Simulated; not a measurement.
# TaF3, revPBE: a self-consistent calculation at fixed positions

Program: an electronic-structure code (development build), plane waves with its own PAW datasets. The cell is a slab in vacuum. It was generated, and needn't be a real material.

## Input

Lengths are in Å, energies in eV and positions fractional. Keys for the starting density, mixing and convergence are left out.

```yaml
crystal:
  lattice:
    - [5.526091, 0.0, 0.0]
    - [0.001909, 3.881553, 0.0]
    - [0.0, 0.0, 15.743104]
  atoms:
    - { symbol: Ta, position: [0.34712, 0.981552, 0.112639] }
    - { symbol: F, position: [0.601779, 0.004481, 0.033403] }
    - { symbol: F, position: [0.108126, 0.000329, 0.028525] }
    - { symbol: F, position: [0.368704, 0.46506, 0.13438] }
kpoints:
  mp_grid: { grid: [3, 5, 1], shift: [0.0, 0.5, 0.0] }
magnetization:
  spin_polarized: false
scf:
  occupations: { method: fermi_dirac }
  lower_state_search: "off"
hamiltonian:
  pseudopotentials: { kind: paw }
  xc: revpbe
basis:
  ecutwfc: 420
```

## Result

- Free energy: -12369.7763 eV per cell, -3092.4441 eV per atom (its zero depends on the PAW datasets)
- Energy extrapolated to zero smearing: -12369.6915 eV per cell
- Valence electrons: 34
- k-points at the start of the run: 8
- Spin: not polarised

Electrons near each atom are the smooth valence density's integral over a sphere (radii in Å: Ta 1.40, F 0.96). The spheres may overlap, only waves up to 11 Å⁻¹ are summed, and the values aren't ionic charges.

| Atom | Electrons |
|---|---|
| Ta 1 | 11.75 |
| F 2 | 6.72 |
| F 3 | 6.71 |
| F 4 | 6.81 |

Long-wave Fourier components of the smooth valence density, as its integral over the cell times exp(-iG·r), in electrons:

| h k l | d, Å | Re | Im |
|---|---|---|---|
| 0 0 1 | 15.743 | 27.7 | -16.0 |
| 0 0 2 | 7.872 | 13.5 | -22.9 |
| 1 0 0 | 5.526 | -10.3 | -13.2 |
| 0 0 3 | 5.248 | 0.55 | -19.0 |
| 1 0 1 | 5.214 | -16.0 | -2.25 |
| 1 0 -1 | 5.214 | 1.48 | -16.5 |
| 1 0 2 | 4.523 | -12.0 | 8.98 |
| 1 0 -2 | 4.523 | 11.5 | -10.4 |
| 0 0 4 | 3.936 | -4.90 | -9.70 |
| 0 1 0 | 3.882 | 14.4 | -0.56 |
| 1 0 3 | 3.805 | -1.96 | 13.5 |
| 1 0 -3 | 3.805 | 13.7 | 0.15 |
| 0 1 1 | 3.769 | 13.6 | -3.53 |
| 0 1 -1 | 3.769 | 14.4 | 2.82 |

This state isn't known to be the ground state.
